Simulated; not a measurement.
# SeBi2O2, r2SCAN: a self-consistent calculation at fixed positions

Program: an electronic-structure code (development build), plane waves with its own PAW datasets. The cell matches entry 1541953 of the Crystallography Open Database, at 1.021 times its volume per atom.

## Input

Lengths are in Å, energies in eV and positions fractional. Keys for the starting density, mixing and convergence are left out.

```yaml
crystal:
  lattice:
    - [0.0, 3.918434, 0.0]
    - [3.918434, 0.0, 0.0]
    - [1.959217, 1.959217, -6.149554]
  atoms:
    - { symbol: Se, position: [0.0, 0.0, 0.0] }
    - { symbol: Bi, position: [0.353, 0.353, 0.294] }
    - { symbol: Bi, position: [0.647, 0.647, 0.706] }
    - { symbol: O, position: [0.5, 0.0, 0.0] }
    - { symbol: O, position: [0.0, 0.5, 0.0] }
kpoints:
  mp_grid: { grid: [5, 5, 3], shift: [0.5, 0.5, 0.5] }
magnetization:
  spin_polarized: false
scf:
  occupations: { method: fermi_dirac }
  lower_state_search: "off"
hamiltonian:
  pseudopotentials: { kind: paw }
  xc: r2scan
basis:
  ecutwfc: 500
```

## Result

- Free energy: -31431.2085 eV per cell, -6286.2417 eV per atom (its zero depends on the PAW datasets)
- Energy extrapolated to zero smearing: -31431.1718 eV per cell
- Valence electrons: 58
- k-points at the start of the run: 24
- Spin: not polarised

Electrons near each atom are the smooth valence density's integral over a sphere (radii in Å: Se 1.40, Bi 1.40, O 0.95). The spheres may overlap, only waves up to 11 Å⁻¹ are summed, and the values aren't ionic charges.

| Atom | Electrons |
|---|---|
| Se 1 | 15.61 |
| Bi 2 | 12.60 |
| Bi 3 | 12.60 |
| O 4 | 5.73 |
| O 5 | 5.73 |

Long-wave Fourier components of the smooth valence density, as its integral over the cell times exp(-iG·r), in electrons:

| h k l | d, Å | Re | Im |
|---|---|---|---|
| 0 0 1 | 6.150 | 18.6 | 0.00 |
| 0 1 0 | 3.733 | 0.69 | 0.00 |
| 0 1 1 | 3.733 | 0.68 | 0.00 |
| 1 0 0 | 3.733 | 0.69 | 0.00 |
| 1 0 1 | 3.733 | 0.68 | 0.00 |
| 0 0 2 | 3.075 | 6.08 | 0.00 |
| 0 1 2 | 2.833 | 24.0 | 0.00 |
| 0 1 -1 | 2.833 | 24.0 | 0.00 |
| 1 0 2 | 2.833 | 24.0 | 0.00 |
| 1 0 -1 | 2.833 | 24.0 | 0.00 |
| 1 1 1 | 2.771 | 16.1 | 0.00 |
| 1 -1 0 | 2.771 | 16.1 | 0.00 |
| 1 1 0 | 2.526 | -1.66 | 0.00 |
| 1 1 2 | 2.526 | -1.66 | 0.00 |

This state isn't known to be the ground state.
